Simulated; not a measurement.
# Ge4Tb4Au4, PBE: a self-consistent calculation at fixed positions

Program: an electronic-structure code (development build), plane waves with its own PAW datasets. The cell is a slab in vacuum. It was generated, and needn't be a real material.

## Input

Lengths are in Å, energies in eV and positions fractional. Keys for the starting density, mixing and convergence are left out.

```yaml
crystal:
  lattice:
    - [4.489605, 0.0, 0.0]
    - [2.319195, 3.871008, 0.0]
    - [0.0, 0.0, 24.387261]
  atoms:
    - { symbol: Ge, position: [0.079784, 0.080637, 0.035995] }
    - { symbol: Ge, position: [0.445897, 0.397978, 0.185128] }
    - { symbol: Ge, position: [0.774482, 0.723453, 0.332939] }
    - { symbol: Ge, position: [0.110495, 0.068648, 0.478969] }
    - { symbol: Tb, position: [0.754609, 0.741693, 0.112958] }
    - { symbol: Tb, position: [0.078184, 0.090091, 0.259489] }
    - { symbol: Tb, position: [0.428206, 0.418105, 0.403554] }
    - { symbol: Tb, position: [0.785022, 0.729342, 0.552551] }
    - { symbol: Au, position: [0.417575, 0.403546, 0.074851] }
    - { symbol: Au, position: [0.769031, 0.737325, 0.222576] }
    - { symbol: Au, position: [0.102163, 0.06201, 0.367784] }
    - { symbol: Au, position: [0.425359, 0.415176, 0.518744] }
kpoints:
  mp_grid: { grid: [5, 5, 1], shift: [0.5, 0.5, 0.0] }
magnetization:
  spin_polarized: false
scf:
  occupations: { method: fermi_dirac }
  lower_state_search: "off"
hamiltonian:
  pseudopotentials: { kind: paw }
  xc: pbe
basis:
  ecutwfc: 420
```

## Result

- Free energy: -109535.6913 eV per cell, -9127.9743 eV per atom (its zero depends on the PAW datasets)
- Energy extrapolated to zero smearing: -109534.0376 eV per cell
- Valence electrons: 208
- k-points at the start of the run: 13
- Spin: not polarised

Electrons near each atom are the smooth valence density's integral over a sphere (radii in Å: Ge 1.40, Tb 1.40, Au 1.40). The spheres may overlap, only waves up to 11 Å⁻¹ are summed, and the values aren't ionic charges.

| Atom | Electrons |
|---|---|
| Ge 1 | 12.69 |
| Ge 2 | 13.00 |
| Ge 3 | 13.05 |
| Ge 4 | 12.98 |
| Tb 5 | 17.14 |
| Tb 6 | 17.17 |
| Tb 7 | 17.14 |
| Tb 8 | 17.07 |
| Au 9 | 18.03 |
| Au 10 | 18.18 |
| Au 11 | 18.20 |
| Au 12 | 18.12 |

Long-wave Fourier components of the smooth valence density, as the integral over the cell of the density times exp(-iG·r), in electrons:

| h k l | d, Å | Re | Im |
|---|---|---|---|
| 0 0 1 | 24.387 | -33.1 | -104 |
| 0 0 2 | 12.194 | 24.5 | -17.5 |
| 0 0 3 | 8.129 | -21.1 | -15.4 |
| 0 0 4 | 6.097 | 10.1 | -31.8 |
| 0 0 5 | 4.878 | -5.88 | 3.42 |
| 0 0 6 | 4.064 | -13.7 | -52.4 |
| 1 1 0 | 3.916 | -0.26 | 3.19 |
| 0 1 0 | 3.871 | -5.79 | 1.02 |
| 1 1 1 | 3.866 | -10.2 | 4.35 |
| 1 1 -1 | 3.866 | 0.37 | 0.27 |
| 1 0 0 | 3.851 | 0.63 | 1.72 |
| 0 1 1 | 3.823 | 1.90 | -2.41 |
| 0 1 -1 | 3.823 | -2.18 | 4.28 |
| 1 0 1 | 3.804 | 1.07 | 0.77 |

This state isn't known to be the ground state. Spin polarisation was switched off, and a magnetic state may lie much lower.
